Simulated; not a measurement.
# Sc2Au2Si, PBE: a self-consistent calculation at fixed positions

Program: an electronic-structure code (development build), plane waves with its own PAW datasets. The cell is a crystal's, with a point defect. It was generated, and needn't be a real material.

## Input

Lengths are in Å, energies in eV and positions fractional. Keys for the starting density, mixing and convergence are left out.

```yaml
crystal:
  lattice:
    - [4.07794, -0.018729, 0.031516]
    - [-2.055189, 3.485756, -0.034449]
    - [0.050903, -0.03486, 6.60716]
  atoms:
    - { symbol: Sc, position: [0.008245, 0.028841, 0.513614] }
    - { symbol: Au, position: [0.660596, 0.340854, 0.232205] }
    - { symbol: Au, position: [0.676229, 0.33492, 0.800585] }
    - { symbol: Sc, position: [0.050984, 0.062208, 0.030065] }
    - { symbol: Si, position: [0.321603, 0.710223, 0.68799] }
kpoints:
  mp_grid: { grid: [5, 5, 3], shift: [0.0, 0.0, 0.0] }
magnetization:
  spin_polarized: false
scf:
  occupations: { method: fermi_dirac, width: 0.0269 }
  lower_state_search: "off"
hamiltonian:
  pseudopotentials: { kind: paw }
  xc: pbe
basis:
  ecutwfc: 420
```

## Result

- Free energy: -31208.1394 eV per cell, -6241.6279 eV per atom (its zero depends on the PAW datasets)
- Energy extrapolated to zero smearing: -31208.1364 eV per cell
- Valence electrons: 64
- k-points at the start of the run: 38
- Spin: not polarised

Electrons near each atom are the smooth valence density's integral over a sphere (radii in Å: Sc 1.40, Au 1.40, Si 1.40). The spheres may overlap, only waves up to 11 Å⁻¹ are summed, and the values aren't ionic charges.

| Atom | Electrons |
|---|---|
| Sc 1 | 9.68 |
| Au 2 | 17.96 |
| Au 3 | 18.29 |
| Sc 4 | 9.72 |
| Si 5 | 3.86 |

Long-wave Fourier components of the smooth valence density, as its integral over the cell times exp(-iG·r), in electrons:

| h k l | d, Å | Re | Im |
|---|---|---|---|
| 0 0 1 | 6.606 | 5.87 | 1.14 |
| 1 -1 0 | 3.531 | 0.12 | -20.6 |
| 1 0 0 | 3.503 | 0.17 | 18.9 |
| 0 1 0 | 3.476 | -0.67 | -24.8 |
| 0 0 2 | 3.303 | -10.4 | -0.03 |
| 1 -1 1 | 3.139 | -4.27 | -7.79 |
| 1 0 1 | 3.105 | -2.05 | 3.55 |
| 1 -1 -1 | 3.090 | -0.38 | -2.50 |
| 0 1 -1 | 3.090 | -1.34 | -5.96 |
| 1 0 -1 | 3.085 | -3.11 | 2.99 |
| 0 1 1 | 3.063 | -4.51 | -6.19 |
| 1 -1 2 | 2.435 | 21.3 | 10.7 |
| 1 0 2 | 2.413 | 13.7 | -19.6 |
| 0 1 -2 | 2.407 | 15.6 | 15.1 |

This state isn't known to be the ground state.
